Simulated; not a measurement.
# La2Br4, r2SCAN: a self-consistent calculation at fixed positions

Program: an electronic-structure code (development build), plane waves with its own PAW datasets. The cell is disordered. It was generated, and needn't be a real material.

## Input

Lengths are in Å, energies in eV and positions fractional. Keys for the starting density, mixing and convergence are left out.

```yaml
crystal:
  lattice:
    - [6.208431, -1.098116, 0.240633]
    - [0.302827, 6.112112, 1.557378]
    - [0.658574, 0.096898, 5.572039]
  atoms:
    - { symbol: La, position: [0.672258, 0.060217, 0.399616] }
    - { symbol: La, position: [0.093838, 0.911087, 0.853571] }
    - { symbol: Br, position: [0.312002, 0.319689, 0.07485] }
    - { symbol: Br, position: [0.552504, 0.738684, 0.022956] }
    - { symbol: Br, position: [0.467429, 0.499637, 0.544482] }
    - { symbol: Br, position: [0.046943, 0.488918, 0.415267] }
kpoints:
  mp_grid: { grid: [3, 3, 4], shift: [0.5, 0.5, 0.0] }
magnetization:
  spin_polarized: false
scf:
  occupations: { method: fermi_dirac }
  lower_state_search: "off"
hamiltonian:
  pseudopotentials: { kind: paw }
  xc: r2scan
basis:
  ecutwfc: 500
```

## Result

- Free energy: -23705.6524 eV per cell, -3950.9421 eV per atom (its zero depends on the PAW datasets)
- Energy extrapolated to zero smearing: -23705.5535 eV per cell
- Valence electrons: 50
- k-points at the start of the run: 19
- Spin: not polarised

Electrons near each atom are the smooth valence density's integral over a sphere (radii in Å: La 1.40, Br 1.40). The spheres may overlap, only waves up to 11 Å⁻¹ are summed, and the values aren't ionic charges.

| Atom | Electrons |
|---|---|
| La 1 | 8.05 |
| La 2 | 8.06 |
| Br 3 | 6.11 |
| Br 4 | 6.09 |
| Br 5 | 6.16 |
| Br 6 | 6.09 |

Long-wave Fourier components of the smooth valence density, as its integral over the cell times exp(-iG·r), in electrons:

| h k l | d, Å | Re | Im |
|---|---|---|---|
| 1 0 0 | 6.158 | -4.87 | -3.60 |
| 0 1 0 | 6.007 | 0.08 | 1.36 |
| 0 0 1 | 5.311 | -1.36 | -2.91 |
| 0 1 1 | 4.712 | -0.44 | 8.28 |
| 1 -1 0 | 4.690 | 4.83 | 5.66 |
| 1 0 1 | 4.458 | 4.15 | -3.35 |
| 1 1 0 | 3.993 | 0.96 | 6.32 |
| 1 1 1 | 3.820 | 4.27 | 2.04 |
| 1 0 -1 | 3.693 | -3.04 | -8.79 |
| 1 -1 -1 | 3.669 | 2.21 | -8.75 |
| 0 1 -1 | 3.507 | 8.50 | 1.74 |
| 1 -1 1 | 3.380 | 14.4 | 1.02 |
| 2 0 0 | 3.079 | 4.82 | -7.29 |
| 0 2 1 | 3.014 | -14.7 | 6.08 |

This state isn't known to be the ground state.
